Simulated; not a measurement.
# NiTe, PBE +U: a self-consistent calculation at fixed positions

Program: an electronic-structure code (development build), plane waves with its own PAW datasets. The cell is a known structure type with other elements put in, at an estimated volume. It was generated, and needn't be a real material.

## Input

Lengths are in Å, energies in eV and positions fractional. Keys for the starting density, mixing and convergence are left out.

```yaml
crystal:
  lattice:
    - [0.0, 2.81821171, 2.81821171]
    - [2.81821171, 0.0, 2.81821171]
    - [2.81821171, 2.81821171, 0.0]
  symmetry: { detect: false, time_reversal: true }
  atoms:
    - { symbol: Ni, position: [0.0, 0.0, 0.0], spin: 2.0 }
    - { symbol: Te, position: [0.5, 0.5, 0.5] }
kpoints:
  mp_grid: { grid: [6, 6, 6], shift: [0.0, 0.0, 0.0] }
magnetization:
  spin_polarized: true
scf:
  occupations: { method: gaussian, width: 0.0151 }
hamiltonian:
  pseudopotentials: { kind: paw }
  xc: pbe
  hubbard:
    projectors: all-electron-ortho-atomic
    sites: [{ species: Ni, l: d, u_eff: 3.08 }]
basis:
  ecutwfc: 420
```

## Result

- Free energy: -12818.2988 eV per cell, -6409.1494 eV per atom (its zero depends on the PAW datasets)
- Energy extrapolated to zero smearing: -12818.2987 eV per cell
- Valence electrons: 34
- k-points at the start of the run: 112
- Spin: collinear
- Total spin moment of the cell: about 0.9 μB

Electrons near each atom are the smooth valence density's integral over a sphere (radii in Å: Ni 1.38, Te 1.40). The spheres may overlap, only waves up to 11 Å⁻¹ are summed, and the values aren't ionic charges. The spin moments are the program's own, from other spheres that don't overlap.

| Atom | Electrons | Spin moment, μB |
|---|---|---|
| Ni 1 | 17.17 | 0.91 |
| Te 2 | 14.06 | -0.02 |

Eigenvalues of the Hubbard occupation matrices (spin up; spin down):

- Ni 1 3d: 0.91 0.97 0.99 0.99 0.99; 0.21 0.80 0.98 0.98 0.98

Long-wave Fourier components of the smooth valence density, as the integral over the cell of the density times exp(-iG·r), in electrons:

| h k l | d, Å | Re | Im |
|---|---|---|---|
| 0 0 1 | 3.254 | 4.08 | 0.00 |
| 0 1 0 | 3.254 | 4.08 | 0.00 |
| 1 0 0 | 3.254 | 4.08 | 0.00 |
| 1 1 1 | 3.254 | 4.08 | 0.00 |
| 0 1 1 | 2.818 | 22.0 | 0.00 |
| 1 0 1 | 2.818 | 21.9 | 0.00 |
| 1 1 0 | 2.818 | 22.0 | 0.00 |
| 0 1 -1 | 1.993 | 16.5 | 0.00 |
| 1 0 -1 | 1.993 | 16.5 | 0.00 |
| 1 1 2 | 1.993 | 16.4 | 0.00 |
| 1 2 1 | 1.993 | 16.5 | 0.00 |
| 1 -1 0 | 1.993 | 16.4 | 0.00 |
| 2 1 1 | 1.993 | 16.5 | 0.00 |
| 1 1 -1 | 1.699 | 4.44 | 0.00 |

This state isn't known to be the ground state.
